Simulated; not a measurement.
# PbCl3Cs, LDA with spin-orbit coupling: a self-consistent calculation at fixed positions

Program: an electronic-structure code (development build), plane waves with its own PAW datasets. The cell is strained, with displaced atoms. It was generated, and needn't be a real material.

## Input

Lengths are in Å, energies in eV and positions fractional. Keys for the starting density, mixing and convergence are left out.

```yaml
crystal:
  lattice:
    - [5.643692, 0.007183, -0.001475]
    - [0.007183, 5.64283, -0.003526]
    - [-0.001475, -0.003526, 5.642056]
  atoms:
    - { symbol: Pb, position: [0.523279, 0.502305, 0.495895] }
    - { symbol: Cl, position: [0.960222, 0.488437, 0.476514] }
    - { symbol: Cl, position: [0.500436, 0.023863, 0.544699] }
    - { symbol: Cl, position: [0.507215, 0.464289, 0.005495] }
    - { symbol: Cs, position: [0.991125, 0.982724, 0.004129] }
kpoints:
  mp_grid: { grid: [3, 3, 3], shift: [0.0, 0.0, 0.0] }
magnetization:
  noncollinear: true
  spin_orbit: true
scf:
  occupations: { method: methfessel_paxton, width: 0.0113 }
hamiltonian:
  pseudopotentials: { kind: paw_fr }
  xc: lda
basis:
  ecutwfc: 420
```

## Result

- Free energy: -20287.3276 eV per cell, -4057.4655 eV per atom (its zero depends on the PAW datasets)
- Energy extrapolated to zero smearing: -20287.3276 eV per cell
- Valence electrons: 44
- k-points at the start of the run: 14
- Spin: spinor wavefunctions, with every site's spin moment under 0.01 μB

Electrons near each atom are the smooth valence density's integral over a sphere (radii in Å: Pb 1.40, Cl 1.28, Cs 1.40). The spheres may overlap, only waves up to 11 Å⁻¹ are summed, and the values aren't ionic charges.

| Atom | Electrons |
|---|---|
| Pb 1 | 11.96 |
| Cl 2 | 6.20 |
| Cl 3 | 6.15 |
| Cl 4 | 6.15 |
| Cs 5 | 6.64 |

Long-wave Fourier components of the smooth valence density, as its integral over the cell times exp(-iG·r), in electrons:

| h k l | d, Å | Re | Im |
|---|---|---|---|
| 1 0 0 | 5.644 | -10.9 | 3.70 |
| 0 1 0 | 5.643 | -10.8 | -1.76 |
| 0 0 1 | 5.642 | -10.5 | 0.12 |
| 1 1 0 | 3.995 | 9.29 | -0.67 |
| 0 1 -1 | 3.992 | 9.35 | -2.00 |
| 1 0 -1 | 3.991 | 8.92 | -0.32 |
| 1 0 1 | 3.989 | 9.37 | -3.79 |
| 0 1 1 | 3.987 | 9.59 | 2.62 |
| 1 -1 0 | 3.985 | 9.09 | -4.27 |
| 1 1 -1 | 3.263 | 7.07 | 4.17 |
| 1 1 1 | 3.259 | 6.37 | 2.25 |
| 1 -1 1 | 3.256 | 6.76 | 0.10 |
| 1 -1 -1 | 3.254 | 6.79 | 1.97 |
| 2 0 0 | 2.822 | 18.4 | -0.38 |

This state isn't known to be the ground state.
